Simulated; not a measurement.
# Sb2Au2Na4, a composed functional: a self-consistent calculation at fixed positions

Program: an electronic-structure code (development build), plane waves with its own PAW datasets. The cell is strained, with displaced atoms. It was generated, and needn't be a real material.

## Input

Lengths are in Å, energies in eV and positions fractional. Keys for the starting density, mixing and convergence are left out.

```yaml
crystal:
  lattice:
    - [4.673163, 3.890944, -0.080314]
    - [4.625846, -3.832883, -0.079137]
    - [0.100372, 0.00091, -5.902187]
  atoms:
    - { symbol: Sb, position: [0.238084, 0.807239, 0.723806] }
    - { symbol: Sb, position: [0.809931, 0.251854, 0.211141] }
    - { symbol: Au, position: [0.512062, 0.501068, 0.966795] }
    - { symbol: Au, position: [0.496411, 0.514005, 0.570109] }
    - { symbol: Na, position: [0.678387, 0.985018, 0.730232] }
    - { symbol: Na, position: [0.265494, 0.041508, 0.240036] }
    - { symbol: Na, position: [0.961944, 0.697074, 0.308423] }
    - { symbol: Na, position: [0.029335, 0.312711, 0.833052] }
kpoints:
  mp_grid: { grid: [2, 2, 2], shift: [0, 0, 0] }
magnetization:
  spin_polarized: false
scf:
  occupations: { method: fermi_dirac }
hamiltonian:
  pseudopotentials: { kind: paw }
  xc: { preset: r2scan0, exx: 0.25 }
basis:
  ecutwfc: 500
```

## Result

The hybrid ran on the mesh above. Its free energy and density were then corrected to a 3×3×3 mesh, by adding the change that an r2SCAN run showed between the two meshes.

- Free energy: -45274.3394 eV per cell, -5659.2924 eV per atom (its zero depends on the PAW datasets)
- Valence electrons: 104
- k-points at the start of the run: 8
- Spin: not polarised

Electrons near each atom are the smooth valence density's integral over a sphere (radii in Å: Sb 1.40, Au 1.40, Na 1.40). The spheres may overlap, only waves up to 11 Å⁻¹ are summed, and the values aren't ionic charges.

| Atom | Electrons |
|---|---|
| Sb 1 | 13.44 |
| Sb 2 | 13.26 |
| Au 3 | 18.13 |
| Au 4 | 18.19 |
| Na 5 | 8.22 |
| Na 6 | 8.27 |
| Na 7 | 8.24 |
| Na 8 | 8.34 |

Long-wave Fourier components of the smooth valence density, as the integral over the cell of the density times exp(-iG·r), in electrons:

| h k l | d, Å | Re | Im |
|---|---|---|---|
| 1 0 0 | 5.977 | -16.1 | -0.28 |
| 0 1 0 | 5.904 | -18.8 | -0.42 |
| 0 0 1 | 5.900 | 2.88 | 10.1 |
| 1 1 0 | 4.647 | 38.1 | -10.7 |
| 1 0 1 | 4.245 | 11.3 | -12.3 |
| 0 1 1 | 4.219 | -14.9 | -17.0 |
| 1 0 -1 | 4.153 | -8.62 | 18.5 |
| 0 1 -1 | 4.129 | 9.02 | -6.39 |
| 1 -1 0 | 3.862 | 4.66 | -0.62 |
| 1 1 1 | 3.713 | -0.88 | 1.11 |
| 1 1 -1 | 3.591 | 3.68 | -15.1 |
| 1 -1 -1 | 3.231 | 18.4 | 0.06 |
| 1 -1 1 | 3.231 | -18.1 | 7.80 |
| 2 0 0 | 2.988 | 9.60 | 0.25 |

This state isn't known to be the ground state.
